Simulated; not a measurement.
# Rh4Pr2Rb2, PBE +U with spin-orbit coupling: a self-consistent calculation at fixed positions

Program: an electronic-structure code (development build), plane waves with its own PAW datasets. The cell is a known structure type with other elements put in, at an estimated volume. It was generated, and needn't be a real material.

## Input

Lengths are in Å, energies in eV and positions fractional. Keys for the starting density, mixing and convergence are left out.

```yaml
crystal:
  lattice:
    - [2.02137, 1.167037, 7.37832]
    - [-2.02137, 3.501111, 0.0]
    - [2.02137, 5.835185, -7.37832]
  atoms:
    - { symbol: Rh, position: [0.46764, 0.23382, 0.76618], spin: 1, spin_axis: [0.21009, 0.60647, -0.76685] }
    - { symbol: Rh, position: [0.96764, 0.23382, 0.26618], spin: 1, spin_axis: [0.21009, 0.60647, -0.76685] }
    - { symbol: Rh, position: [0.03236, 0.76618, 0.73382], spin: 1, spin_axis: [0.21009, 0.60647, -0.76685] }
    - { symbol: Rh, position: [0.53236, 0.76618, 0.23382], spin: 1, spin_axis: [0.21009, 0.60647, -0.76685] }
    - { symbol: Pr, position: [0.0, 0.5, 0.5], spin: 2, spin_axis: [0.21009, 0.60647, -0.76685] }
    - { symbol: Pr, position: [0.5, 0.5, 0.0], spin: 2, spin_axis: [0.21009, 0.60647, -0.76685] }
    - { symbol: Rb, position: [0.0, 0.0, 0.0] }
    - { symbol: Rb, position: [0.5, 0.0, 0.5] }
kpoints:
  mp_grid: { grid: [3, 5, 3], shift: [0.5, 0.0, 0.5] }
magnetization:
  noncollinear: true
  spin_orbit: true
scf:
  occupations: { method: fermi_dirac, width: 0.014 }
hamiltonian:
  pseudopotentials: { kind: paw_fr }
  xc: pbe
  hubbard:
    projectors: all-electron-ortho-atomic
    sites:
      - { species: Pr, l: f, u_eff: 6.65 }
      - { species: Rh, l: d, u_eff: 1.02 }
basis:
  ecutwfc: 420
```

## Result

- Free energy: -46029.5165 eV per cell, -5753.6896 eV per atom (its zero depends on the PAW datasets)
- Energy extrapolated to zero smearing: -46029.5152 eV per cell
- Valence electrons: 112
- k-points at the start of the run: 23
- Spin: spinor wavefunctions
- Total spin moment of the cell: about (1.7, 3.0, 0.1) μB

Electrons near each atom are the smooth valence density's integral over a sphere (radii in Å: Rh 1.40, Pr 1.40, Rb 1.40). The spheres may overlap, only waves up to 11 Å⁻¹ are summed, and the values aren't ionic charges. The spin moments are the program's own, under a smooth weight round each atom that overlaps its neighbours', so an atom can show some of a neighbour's spin and they needn't add up to the total.

| Atom | Electrons | Spin moment (x, y, z), μB |
|---|---|---|
| Rh 1 | 16.26 | -0.02, -0.04, 0.00 |
| Rh 2 | 16.26 | -0.02, -0.04, 0.00 |
| Rh 3 | 16.26 | -0.02, -0.04, 0.00 |
| Rh 4 | 16.26 | -0.02, -0.04, 0.00 |
| Pr 5 | 10.62 | 0.82, 1.43, 0.04 |
| Pr 6 | 10.62 | 0.82, 1.43, 0.04 |
| Rb 7 | 7.52 | 0.00, 0.00, 0.00 |
| Rb 8 | 7.52 | 0.00, 0.00, 0.00 |

Eigenvalues of the Hubbard occupation matrices (spin and orbital together):

- Rh 1 4d: 0.85 0.85 0.87 0.87 0.88 0.88 0.90 0.90 0.90 0.90
- Rh 2 4d: 0.85 0.85 0.87 0.87 0.88 0.88 0.90 0.90 0.90 0.90
- Rh 3 4d: 0.85 0.85 0.87 0.87 0.88 0.88 0.90 0.90 0.90 0.90
- Rh 4 4d: 0.85 0.85 0.87 0.87 0.88 0.88 0.90 0.90 0.90 0.90
- Pr 5 4f: 0.00 0.01 0.01 0.01 0.01 0.01 0.01 0.01 0.01 0.01 0.02 0.02 0.98 1.00
- Pr 6 4f: 0.00 0.01 0.01 0.01 0.01 0.01 0.01 0.01 0.01 0.01 0.02 0.02 0.98 1.00

Long-wave Fourier components of the smooth valence density, as its integral over the cell times exp(-iG·r), in electrons:

| h k l | d, Å | Re | Im |
|---|---|---|---|
| 1 0 -1 | 7.378 | -25.7 | 0.00 |
| 2 0 -2 | 3.689 | -16.2 | 0.00 |
| 0 1 0 | 3.458 | 1.33 | 0.00 |
| 1 0 1 | 3.458 | 1.35 | 0.00 |
| 0 1 2 | 3.458 | 1.32 | 0.00 |
| 0 0 2 | 3.338 | -23.7 | 0.00 |
| 1 -1 -1 | 3.338 | -23.6 | 0.00 |
| 1 1 1 | 3.338 | -23.6 | 0.00 |
| 2 0 0 | 2.959 | 58.3 | 0.00 |
| 1 1 -1 | 2.959 | 58.2 | 0.00 |
| 1 -1 -3 | 2.959 | 58.3 | 0.00 |
| 2 -1 -2 | 2.746 | 17.1 | 0.00 |
| 1 0 -3 | 2.746 | 17.2 | 0.00 |
| 2 1 0 | 2.746 | 17.2 | 0.00 |

This state isn't known to be the ground state. An open f shell has many self-consistent states, and a run often ends in a higher one.
